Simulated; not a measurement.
# Pb4N2O10, RPBE: a self-consistent calculation at fixed positions

Program: an electronic-structure code (development build), plane waves with its own PAW datasets. The cell is a known structure type with other elements put in, then strained and with its atoms displaced. It was generated, and needn't be a real material.

## Input

Lengths are in Å, energies in eV and positions fractional. Keys for the starting density, mixing and convergence are left out.

```yaml
crystal:
  lattice:
    - [0.013551, 5.674768, 0.060976]
    - [7.158931, -2.820679, -0.043967]
    - [3.1231, -0.062132, -6.49201]
  atoms:
    - { symbol: Pb, position: [0.020613, 0.043382, 0.734553] }
    - { symbol: Pb, position: [0.977495, 0.958687, 0.268703] }
    - { symbol: Pb, position: [0.358613, 0.711, 0.116213] }
    - { symbol: Pb, position: [0.638639, 0.284089, 0.892084] }
    - { symbol: "N", position: [0.330719, 0.664767, 0.657159] }
    - { symbol: "N", position: [0.676405, 0.344698, 0.340338] }
    - { symbol: O, position: [0.40559, 0.813792, 0.411868] }
    - { symbol: O, position: [0.59255, 0.182605, 0.596273] }
    - { symbol: O, position: [0.20971, 0.40746, 0.703823] }
    - { symbol: O, position: [0.796634, 0.589312, 0.30146] }
    - { symbol: O, position: [0.580292, 0.705779, 0.771496] }
    - { symbol: O, position: [0.881114, 0.301343, 0.222278] }
    - { symbol: O, position: [0.406268, 0.293644, 0.232905] }
    - { symbol: O, position: [0.113553, 0.699197, 0.774471] }
    - { symbol: O, position: [0.247486, 0.998164, 0.996846] }
    - { symbol: O, position: [0.753601, 0.997128, 0.998203] }
kpoints:
  mp_grid: { grid: [4, 3, 3], shift: [0.0, 0.0, 0.0] }
magnetization:
  spin_polarized: false
scf:
  occupations: { method: gaussian, width: 0.1201 }
  lower_state_search: "off"
hamiltonian:
  pseudopotentials: { kind: paw }
  xc: rpbe
basis:
  ecutwfc: 420
```

## Result

- Free energy: -54126.2718 eV per cell, -3382.8920 eV per atom (its zero depends on the PAW datasets)
- Energy extrapolated to zero smearing: -54126.2243 eV per cell
- Valence electrons: 126
- k-points at the start of the run: 19
- Spin: not polarised

Electrons near each atom are the smooth valence density's integral over a sphere (radii in Å: Pb 1.40, N 1.02, O 0.95). The spheres may overlap, only waves up to 11 Å⁻¹ are summed, and the values aren't ionic charges.

| Atom | Electrons |
|---|---|
| Pb 1 | 11.84 |
| Pb 2 | 11.81 |
| Pb 3 | 11.76 |
| Pb 4 | 11.75 |
| N 5 | 4.56 |
| N 6 | 4.51 |
| O 7 | 5.45 |
| O 8 | 5.39 |
| O 9 | 5.40 |
| O 10 | 5.44 |
| O 11 | 5.43 |
| O 12 | 5.41 |
| O 13 | 5.39 |
| O 14 | 5.40 |
| O 15 | 5.63 |
| O 16 | 5.63 |

Long-wave Fourier components of the smooth valence density, as its integral over the cell times exp(-iG·r), in electrons:

| h k l | d, Å | Re | Im |
|---|---|---|---|
| 0 0 1 | 6.485 | 12.2 | 0.01 |
| 0 1 0 | 6.451 | 12.3 | 0.02 |
| 0 1 1 | 6.086 | 10.2 | 0.22 |
| 1 0 0 | 5.220 | -3.29 | -0.29 |
| 1 -1 0 | 5.168 | -2.92 | 0.42 |
| 1 -1 -1 | 4.488 | 2.97 | -0.02 |
| 1 0 1 | 4.418 | 3.26 | -0.13 |
| 0 1 -1 | 3.817 | 2.75 | -1.24 |
| 1 0 -1 | 3.787 | -8.68 | 0.56 |
| 1 -1 1 | 3.706 | -8.55 | 0.02 |
| 0 1 2 | 3.592 | 12.7 | 0.41 |
| 1 -2 -1 | 3.589 | -0.31 | -0.24 |
| 1 1 1 | 3.586 | -1.65 | 0.34 |
| 0 2 1 | 3.574 | 15.0 | -0.20 |

This state isn't known to be the ground state.
